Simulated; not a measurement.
# Cl2Au2H2, a composed functional: a self-consistent calculation at fixed positions

Program: an electronic-structure code (development build), plane waves with its own PAW datasets. The cell is a known structure type with other elements put in, at an estimated volume. It was generated, and needn't be a real material.

## Input

Lengths are in Å, energies in eV and positions fractional. Keys for the starting density, mixing and convergence are left out.

```yaml
crystal:
  lattice:
    - [3.987104, 0.0, 0.0]
    - [0.0, 3.987104, 0.0]
    - [0.0, 0.0, 6.567742]
  atoms:
    - { symbol: Cl, position: [0.25, 0.25, 0.6526] }
    - { symbol: Cl, position: [0.75, 0.75, 0.3474] }
    - { symbol: Au, position: [0.25, 0.25, 0.2091] }
    - { symbol: Au, position: [0.75, 0.75, 0.7909] }
    - { symbol: H, position: [0.75, 0.25, 0.0] }
    - { symbol: H, position: [0.25, 0.75, 0.0] }
kpoints:
  mp_grid: { grid: [5, 5, 3], shift: [0.0, 0.0, 0.0] }
magnetization:
  spin_polarized: false
scf:
  occupations: { method: fermi_dirac, width: 0.0146 }
  lower_state_search: "off"
hamiltonian:
  pseudopotentials: { kind: paw }
  xc: { exchange: b88, correlation: pbe }
basis:
  ecutwfc: 420
```

## Result

- Free energy: -28575.3813 eV per cell, -4762.5635 eV per atom (its zero depends on the PAW datasets)
- Energy extrapolated to zero smearing: -28575.3808 eV per cell
- Valence electrons: 54
- k-points at the start of the run: 12
- Spin: not polarised

Electrons near each atom are the smooth valence density's integral over a sphere (radii in Å: Cl 1.28, Au 1.40, H 0.66). The spheres may overlap, only waves up to 11 Å⁻¹ are summed, and the values aren't ionic charges.

| Atom | Electrons |
|---|---|
| Cl 1 | 6.09 |
| Cl 2 | 6.09 |
| Au 3 | 17.44 |
| Au 4 | 17.44 |
| H 5 | 0.45 |
| H 6 | 0.45 |

Long-wave Fourier components of the smooth valence density, as its integral over the cell times exp(-iG·r), in electrons:

| h k l | d, Å | Re | Im |
|---|---|---|---|
| 0 0 1 | 6.568 | 3.40 | 0.00 |
| 0 1 1 | 3.408 | -18.2 | 0.00 |
| 0 1 -1 | 3.408 | 18.2 | 0.00 |
| 1 0 1 | 3.408 | -18.2 | 0.00 |
| 1 0 -1 | 3.408 | 18.2 | 0.00 |
| 0 0 2 | 3.284 | -23.2 | 0.00 |
| 1 1 0 | 2.819 | -27.4 | 0.00 |
| 1 -1 0 | 2.819 | 27.4 | 0.00 |
| 1 1 1 | 2.591 | -1.10 | 0.00 |
| 1 1 -1 | 2.591 | -1.10 | 0.00 |
| 1 -1 1 | 2.591 | 1.10 | 0.00 |
| 1 -1 -1 | 2.591 | 1.10 | 0.00 |
| 0 1 2 | 2.535 | -14.6 | 0.00 |
| 0 1 -2 | 2.535 | 14.6 | 0.00 |

This state isn't known to be the ground state.
